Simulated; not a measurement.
# H2Al2Sr, PBE: a self-consistent calculation at fixed positions

Program: an electronic-structure code (development build), plane waves with its own PAW datasets. The cell is strained, with displaced atoms. It was generated, and needn't be a real material.

## Input

Lengths are in Å, energies in eV and positions fractional. Keys for the starting density, mixing and convergence are left out.

```yaml
crystal:
  lattice:
    - [2.268354, 3.926298, 0.004164]
    - [-2.276759, 3.931151, 0.003504]
    - [0.000689, 0.004619, 4.733282]
  atoms:
    - { symbol: H, position: [0.321701, 0.352815, 0.089682] }
    - { symbol: H, position: [0.671436, 0.653844, 0.917342] }
    - { symbol: Al, position: [0.342049, 0.315351, 0.429699] }
    - { symbol: Al, position: [0.674506, 0.663279, 0.538133] }
    - { symbol: Sr, position: [0.006943, 0.014667, 0.012194] }
kpoints:
  mp_grid: { grid: [5, 5, 4], shift: [0.0, 0.0, 0.5] }
magnetization:
  spin_polarized: false
scf:
  occupations: { method: fermi_dirac }
  lower_state_search: "off"
hamiltonian:
  pseudopotentials: { kind: paw }
  xc: pbe
basis:
  ecutwfc: 420
```

## Result

- Free energy: -4652.3074 eV per cell, -930.4615 eV per atom (its zero depends on the PAW datasets)
- Energy extrapolated to zero smearing: -4652.3001 eV per cell
- Valence electrons: 18
- k-points at the start of the run: 50
- Spin: not polarised

Electrons near each atom are the smooth valence density's integral over a sphere (radii in Å: H 0.66, Al 1.40, Sr 1.40). The spheres may overlap, only waves up to 11 Å⁻¹ are summed, and the values aren't ionic charges.

| Atom | Electrons |
|---|---|
| H 1 | 0.69 |
| H 2 | 0.65 |
| Al 3 | 2.26 |
| Al 4 | 2.12 |
| Sr 5 | 8.02 |

Long-wave Fourier components of the smooth valence density, as its integral over the cell times exp(-iG·r), in electrons:

| h k l | d, Å | Re | Im |
|---|---|---|---|
| 0 0 1 | 4.733 | 5.31 | -0.90 |
| 0 1 0 | 3.938 | 3.94 | -0.62 |
| 1 0 0 | 3.931 | 4.09 | -0.23 |
| 1 1 0 | 3.929 | 3.96 | -0.84 |
| 0 1 1 | 3.028 | 3.35 | -0.70 |
| 0 1 -1 | 3.026 | 5.31 | -0.09 |
| 1 1 1 | 3.026 | 5.48 | -0.87 |
| 1 0 1 | 3.026 | 3.54 | -0.54 |
| 1 0 -1 | 3.022 | 5.54 | 0.02 |
| 1 1 -1 | 3.020 | 3.60 | -0.34 |
| 0 0 2 | 2.367 | 4.04 | -0.47 |
| 1 -1 0 | 2.273 | 4.03 | 0.21 |
| 1 2 0 | 2.271 | 3.97 | -0.71 |
| 2 1 0 | 2.267 | 4.01 | -0.50 |

This state isn't known to be the ground state.
